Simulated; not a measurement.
# Mo2O2Br2, r2SCAN +U with spin-orbit coupling: a self-consistent calculation at fixed positions

Program: an electronic-structure code (development build), plane waves with its own PAW datasets. The cell is a known structure type with other elements put in, at an estimated volume. It was generated, and needn't be a real material.

## Input

Lengths are in Å, energies in eV and positions fractional. Keys for the starting density, mixing and convergence are left out.

```yaml
crystal:
  lattice:
    - [3.831496, 0.0, 0.0]
    - [0.0, 3.430584, 0.0]
    - [0.0, 0.0, 8.551087]
  atoms:
    - { symbol: Mo, position: [0.25, 0.25, 0.104], spin: 2, spin_axis: [0.0, 0.0, 1.0] }
    - { symbol: Mo, position: [0.75, 0.75, 0.896], spin: -2, spin_axis: [0.0, 0.0, 1.0] }
    - { symbol: O, position: [0.25, 0.75, 0.963] }
    - { symbol: O, position: [0.75, 0.25, 0.037] }
    - { symbol: Br, position: [0.25, 0.75, 0.328] }
    - { symbol: Br, position: [0.75, 0.25, 0.672] }
kpoints:
  mp_grid: { grid: [5, 5, 2], shift: [0.5, 0.0, 0.5] }
magnetization:
  noncollinear: true
  spin_orbit: true
scf:
  occupations: { method: fermi_dirac }
hamiltonian:
  pseudopotentials: { kind: paw_fr }
  xc: r2scan
  hubbard:
    projectors: all-electron-ortho-atomic
    sites: [{ species: Mo, l: d, u_eff: 3.17 }]
basis:
  ecutwfc: 500
```

## Result

- Free energy: -16636.8429 eV per cell, -2772.8071 eV per atom (its zero depends on the PAW datasets)
- Energy extrapolated to zero smearing: -16636.8429 eV per cell
- Valence electrons: 54
- k-points at the start of the run: 13
- Spin: spinor wavefunctions
- Total spin moment of the cell: about (0.0, 0.0, 0.0) μB

Electrons near each atom are the smooth valence density's integral over a sphere (radii in Å: Mo 1.40, O 0.95, Br 1.40). The spheres may overlap, only waves up to 11 Å⁻¹ are summed, and the values aren't ionic charges. The spin moments are the program's own, under a smooth weight round each atom that overlaps its neighbours', so an atom can show some of a neighbour's spin and they needn't add up to the total.

| Atom | Electrons | Spin moment (x, y, z), μB |
|---|---|---|
| Mo 1 | 12.91 | 0.00, 0.00, 1.99 |
| Mo 2 | 12.91 | 0.00, 0.00, -1.99 |
| O 3 | 5.94 | 0.00, 0.00, -0.12 |
| O 4 | 5.94 | 0.00, 0.00, 0.12 |
| Br 5 | 6.22 | 0.00, 0.00, 0.07 |
| Br 6 | 6.22 | 0.00, 0.00, -0.07 |

Eigenvalues of the Hubbard occupation matrices (spin and orbital together):

- Mo 1 4d: 0.11 0.11 0.13 0.26 0.29 0.32 0.33 0.98 0.98 0.98
- Mo 2 4d: 0.11 0.11 0.13 0.26 0.29 0.32 0.33 0.98 0.98 0.98

Long-wave Fourier components of the smooth valence density, as its integral over the cell times exp(-iG·r), in electrons:

| h k l | d, Å | Re | Im |
|---|---|---|---|
| 0 0 1 | 8.551 | 25.6 | 0.00 |
| 0 0 2 | 4.276 | 9.41 | 0.00 |
| 1 0 1 | 3.497 | -14.8 | 0.00 |
| 1 0 -1 | 3.497 | 14.8 | 0.00 |
| 0 1 1 | 3.184 | -6.33 | 0.00 |
| 0 1 -1 | 3.184 | 6.33 | 0.00 |
| 1 0 2 | 2.853 | -5.96 | 0.00 |
| 1 0 -2 | 2.853 | 5.96 | 0.00 |
| 0 0 3 | 2.850 | 6.40 | 0.00 |
| 0 1 2 | 2.676 | -20.6 | 0.00 |
| 0 1 -2 | 2.676 | 20.6 | 0.00 |
| 1 1 0 | 2.556 | -0.83 | 0.00 |
| 1 -1 0 | 2.556 | 0.83 | 0.00 |
| 1 1 1 | 2.449 | -3.76 | 0.00 |

This state isn't known to be the ground state.
